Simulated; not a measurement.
# Cl2F6Rb2Sb2, r2SCAN: a self-consistent calculation at fixed positions

Program: an electronic-structure code (development build), plane waves with its own PAW datasets. The cell is a known structure type with other elements put in, then strained and with its atoms displaced. It was generated, and needn't be a real material.

## Input

Lengths are in Å, energies in eV and positions fractional. Keys for the starting density, mixing and convergence are left out.

```yaml
crystal:
  lattice:
    - [7.662534, -0.118663, -0.073829]
    - [-1.110549, 4.271986, 0.013574]
    - [-3.057175, -2.320311, 7.693997]
  atoms:
    - { symbol: Cl, position: [0.775908, 0.409937, 0.068406] }
    - { symbol: Cl, position: [0.251809, 0.601647, 0.938845] }
    - { symbol: F, position: [0.448597, 0.401331, 0.327288] }
    - { symbol: F, position: [0.583488, 0.604329, 0.692063] }
    - { symbol: Rb, position: [0.676658, 0.019896, 0.328956] }
    - { symbol: Rb, position: [0.315348, 0.986845, 0.657933] }
    - { symbol: Sb, position: [0.164167, 0.27637, 0.211263] }
    - { symbol: Sb, position: [0.825277, 0.707196, 0.783957] }
    - { symbol: F, position: [0.09108, 0.295152, 0.405865] }
    - { symbol: F, position: [0.881528, 0.726981, 0.591576] }
    - { symbol: F, position: [0.25145, 0.781711, 0.297749] }
    - { symbol: F, position: [0.775775, 0.251774, 0.693719] }
kpoints:
  mp_grid: { grid: [3, 5, 3], shift: [0.5, 0.0, 0.0] }
magnetization:
  spin_polarized: false
scf:
  occupations: { method: fermi_dirac }
  lower_state_search: "off"
hamiltonian:
  pseudopotentials: { kind: paw }
  xc: r2scan
basis:
  ecutwfc: 500
```

## Result

- Free energy: -26589.3534 eV per cell, -2215.7794 eV per atom (its zero depends on the PAW datasets)
- Energy extrapolated to zero smearing: -26589.3534 eV per cell
- Valence electrons: 104
- k-points at the start of the run: 23
- Spin: not polarised

Electrons near each atom are the smooth valence density's integral over a sphere (radii in Å: Cl 1.28, F 0.96, Rb 1.40, Sb 1.40). The spheres may overlap, only waves up to 11 Å⁻¹ are summed, and the values aren't ionic charges.

| Atom | Electrons |
|---|---|
| Cl 1 | 6.21 |
| Cl 2 | 6.20 |
| F 3 | 6.78 |
| F 4 | 7.01 |
| Rb 5 | 7.47 |
| Rb 6 | 7.45 |
| Sb 7 | 13.20 |
| Sb 8 | 14.53 |
| F 9 | 6.76 |
| F 10 | 6.81 |
| F 11 | 6.74 |
| F 12 | 6.80 |

Long-wave Fourier components of the smooth valence density, as its integral over the cell times exp(-iG·r), in electrons:

| h k l | d, Å | Re | Im |
|---|---|---|---|
| 0 0 1 | 7.666 | -11.2 | -0.41 |
| 1 0 0 | 6.682 | 6.76 | 2.23 |
| 1 0 -1 | 6.627 | 30.4 | -1.42 |
| 1 0 1 | 4.223 | -24.1 | -0.87 |
| 1 -1 0 | 4.200 | 9.06 | -0.69 |
| 1 0 -2 | 4.182 | -3.88 | 0.62 |
| 0 1 -1 | 4.130 | 16.9 | 2.48 |
| 0 1 0 | 4.066 | -12.6 | 0.11 |
| 0 0 2 | 3.833 | -29.7 | -0.60 |
| 1 -1 1 | 3.741 | 15.5 | 2.87 |
| 2 0 -1 | 3.693 | 13.9 | 3.34 |
| 1 -1 -1 | 3.628 | -23.4 | -1.17 |
| 2 0 0 | 3.341 | -24.6 | 1.45 |
| 1 1 -1 | 3.323 | -1.68 | 1.24 |

This state isn't known to be the ground state.
